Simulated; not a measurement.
# AgZr3, PBE: a self-consistent calculation at fixed positions

Program: an electronic-structure code (development build), plane waves with its own PAW datasets. The cell matches entry 1509571 of the Crystallography Open Database, at 0.966 times its volume per atom.

## Input

Lengths are in Å, energies in eV and positions fractional. Keys for the starting density, mixing and convergence are left out.

```yaml
crystal:
  lattice:
    - [4.51394242, 0.0, 0.0]
    - [0.0, 4.51394242, 0.0]
    - [0.0, 0.0, 3.94055508]
  atoms:
    - { symbol: Ag, position: [0.0, 0.0, 0.0] }
    - { symbol: Zr, position: [0.5, 0.5, 0.0] }
    - { symbol: Zr, position: [0.0, 0.5, 0.5] }
    - { symbol: Zr, position: [0.5, 0.0, 0.5] }
kpoints:
  mp_grid: { grid: [4, 4, 5], shift: [0.5, 0.5, 0.5] }
magnetization:
  spin_polarized: false
scf:
  occupations: { method: fermi_dirac, width: 0.0276 }
  lower_state_search: "off"
hamiltonian:
  pseudopotentials: { kind: paw }
  xc: pbe
basis:
  ecutwfc: 420
```

## Result

- Free energy: -20141.8176 eV per cell, -5035.4544 eV per atom (its zero depends on the PAW datasets)
- Energy extrapolated to zero smearing: -20141.8095 eV per cell
- Valence electrons: 55
- k-points at the start of the run: 9
- Spin: not polarised

Electrons near each atom are the smooth valence density's integral over a sphere (radii in Å: Ag 1.40, Zr 1.40). The spheres may overlap, only waves up to 11 Å⁻¹ are summed, and the values aren't ionic charges.

| Atom | Electrons |
|---|---|
| Ag 1 | 18.28 |
| Zr 2 | 10.25 |
| Zr 3 | 10.16 |
| Zr 4 | 10.16 |

Long-wave Fourier components of the smooth valence density, as its integral over the cell times exp(-iG·r), in electrons:

| h k l | d, Å | Re | Im |
|---|---|---|---|
| 0 1 0 | 4.514 | 7.10 | 0.00 |
| 1 0 0 | 4.514 | 7.10 | 0.00 |
| 0 0 1 | 3.941 | 7.09 | 0.00 |
| 1 1 0 | 3.192 | 6.87 | 0.00 |
| 1 -1 0 | 3.192 | 6.87 | 0.00 |
| 0 1 1 | 2.969 | 6.71 | 0.00 |
| 0 1 -1 | 2.969 | 6.71 | 0.00 |
| 1 0 1 | 2.969 | 6.71 | 0.00 |
| 1 0 -1 | 2.969 | 6.71 | 0.00 |
| 1 1 1 | 2.480 | 24.4 | 0.00 |
| 1 1 -1 | 2.480 | 24.4 | 0.00 |
| 1 -1 1 | 2.480 | 24.4 | 0.00 |
| 1 -1 -1 | 2.480 | 24.4 | 0.00 |
| 0 2 0 | 2.257 | 21.5 | 0.00 |

This state isn't known to be the ground state.
